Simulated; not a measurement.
# Sb6La2Pd4, PBE: a self-consistent calculation at fixed positions

Program: an electronic-structure code (development build), plane waves with its own PAW datasets. The cell is a slab in vacuum. It was generated, and needn't be a real material.

## Input

Lengths are in Å, energies in eV and positions fractional. Keys for the starting density, mixing and convergence are left out.

```yaml
crystal:
  lattice:
    - [4.748322, 0.0, 0.0]
    - [0.025914, 5.673183, 0.0]
    - [0.0, 0.0, 18.734246]
  atoms:
    - { symbol: Sb, position: [0.499701, 0.709965, 0.115796] }
    - { symbol: Sb, position: [0.543149, 0.137254, 0.401623] }
    - { symbol: Sb, position: [0.475001, 0.498055, 0.222636] }
    - { symbol: Sb, position: [0.512153, 0.926891, 0.536663] }
    - { symbol: Sb, position: [0.515583, 0.963654, 0.255238] }
    - { symbol: Sb, position: [0.529943, 0.538743, 0.518546] }
    - { symbol: La, position: [0.981631, 0.220767, 0.115451] }
    - { symbol: La, position: [0.044053, 0.69181, 0.412563] }
    - { symbol: Pd, position: [0.092941, 0.691241, 0.013832] }
    - { symbol: Pd, position: [0.927838, 0.205747, 0.302223] }
    - { symbol: Pd, position: [0.981232, 0.771993, 0.197937] }
    - { symbol: Pd, position: [0.028498, 0.138642, 0.474386] }
kpoints:
  mp_grid: { grid: [4, 3, 1], shift: [0.5, 0.0, 0.0] }
magnetization:
  spin_polarized: false
scf:
  occupations: { method: fermi_dirac }
  lower_state_search: "off"
hamiltonian:
  pseudopotentials: { kind: paw }
  xc: pbe
basis:
  ecutwfc: 420
```

## Result

- Free energy: -79296.1362 eV per cell, -6608.0113 eV per atom (its zero depends on the PAW datasets)
- Energy extrapolated to zero smearing: -79296.0490 eV per cell
- Valence electrons: 184
- k-points at the start of the run: 6
- Spin: not polarised

Electrons near each atom are the smooth valence density's integral over a sphere (radii in Å: Sb 1.40, La 1.40, Pd 1.40). The spheres may overlap, only waves up to 11 Å⁻¹ are summed, and the values aren't ionic charges.

| Atom | Electrons |
|---|---|
| Sb 1 | 13.39 |
| Sb 2 | 13.24 |
| Sb 3 | 13.45 |
| Sb 4 | 13.47 |
| Sb 5 | 13.26 |
| Sb 6 | 13.52 |
| La 7 | 8.13 |
| La 8 | 8.22 |
| Pd 9 | 17.06 |
| Pd 10 | 17.28 |
| Pd 11 | 17.35 |
| Pd 12 | 17.31 |

Long-wave Fourier components of the smooth valence density, as its integral over the cell times exp(-iG·r), in electrons:

| h k l | d, Å | Re | Im |
|---|---|---|---|
| 0 0 1 | 18.734 | -29.0 | -93.2 |
| 0 0 2 | 9.367 | 16.8 | -12.5 |
| 0 0 3 | 6.245 | -34.0 | 4.92 |
| 0 1 0 | 5.673 | 13.3 | 16.7 |
| 0 1 1 | 5.430 | -21.0 | 24.7 |
| 0 1 -1 | 5.430 | -25.3 | 40.9 |
| 0 1 2 | 4.853 | 32.1 | 23.1 |
| 0 1 -2 | 4.853 | -36.2 | -6.49 |
| 1 0 0 | 4.748 | -0.71 | 1.82 |
| 0 0 4 | 4.684 | 40.6 | 3.66 |
| 1 0 1 | 4.603 | 26.1 | -15.6 |
| 1 0 -1 | 4.603 | 12.3 | -6.14 |
| 1 0 2 | 4.235 | -0.77 | -0.83 |
| 1 0 -2 | 4.235 | 6.79 | -25.1 |

This state isn't known to be the ground state.
